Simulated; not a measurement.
# Ti2Zr2, r2SCAN: a self-consistent calculation at fixed positions

Program: an electronic-structure code (development build), plane waves with its own PAW datasets. The cell is disordered. It was generated, and needn't be a real material.

## Input

Lengths are in Å, energies in eV and positions fractional. Keys for the starting density, mixing and convergence are left out.

```yaml
crystal:
  lattice:
    - [3.535809, 0.560221, -0.40164]
    - [-0.168687, 4.263737, -0.310738]
    - [-0.03591, -0.123409, 4.304637]
  atoms:
    - { symbol: Ti, position: [0.671661, 0.324492, 0.910471] }
    - { symbol: Ti, position: [0.113933, 0.350656, 0.504626] }
    - { symbol: Zr, position: [0.77417, 0.864836, 0.293539] }
    - { symbol: Zr, position: [0.206796, 0.874716, 0.838379] }
kpoints:
  mp_grid: { grid: [5, 4, 4], shift: [0.0, 0.5, 0.5] }
magnetization:
  spin_polarized: false
scf:
  occupations: { method: fermi_dirac }
  lower_state_search: "off"
hamiltonian:
  pseudopotentials: { kind: paw }
  xc: r2scan
basis:
  ecutwfc: 500
```

## Result

- Free energy: -13394.6068 eV per cell, -3348.6517 eV per atom (its zero depends on the PAW datasets)
- Energy extrapolated to zero smearing: -13394.5381 eV per cell
- Valence electrons: 48
- k-points at the start of the run: 40
- Spin: not polarised

Electrons near each atom are the smooth valence density's integral over a sphere (radii in Å: Ti 1.40, Zr 1.40). The spheres may overlap, only waves up to 11 Å⁻¹ are summed, and the values aren't ionic charges.

| Atom | Electrons |
|---|---|
| Ti 1 | 11.45 |
| Ti 2 | 11.48 |
| Zr 3 | 10.71 |
| Zr 4 | 10.83 |

Long-wave Fourier components of the smooth valence density, as its integral over the cell times exp(-iG·r), in electrons:

| h k l | d, Å | Re | Im |
|---|---|---|---|
| 0 0 1 | 4.257 | 0.70 | 4.27 |
| 0 1 0 | 4.229 | 1.79 | -3.59 |
| 1 0 0 | 3.551 | 5.37 | 2.03 |
| 0 1 -1 | 3.140 | -1.73 | 3.62 |
| 1 0 -1 | 2.893 | -14.6 | 6.68 |
| 1 1 0 | 2.885 | 1.53 | 0.16 |
| 0 1 1 | 2.878 | 6.79 | -0.70 |
| 1 0 1 | 2.587 | -1.10 | 4.15 |
| 1 -1 0 | 2.580 | -1.41 | -0.39 |
| 1 1 -1 | 2.576 | 9.12 | -10.6 |
| 1 1 1 | 2.237 | 16.9 | 7.58 |
| 1 -1 -1 | 2.235 | -12.2 | -5.14 |
| 1 -1 1 | 2.178 | 1.98 | -17.3 |
| 0 0 2 | 2.129 | 2.85 | 9.47 |

This state isn't known to be the ground state.
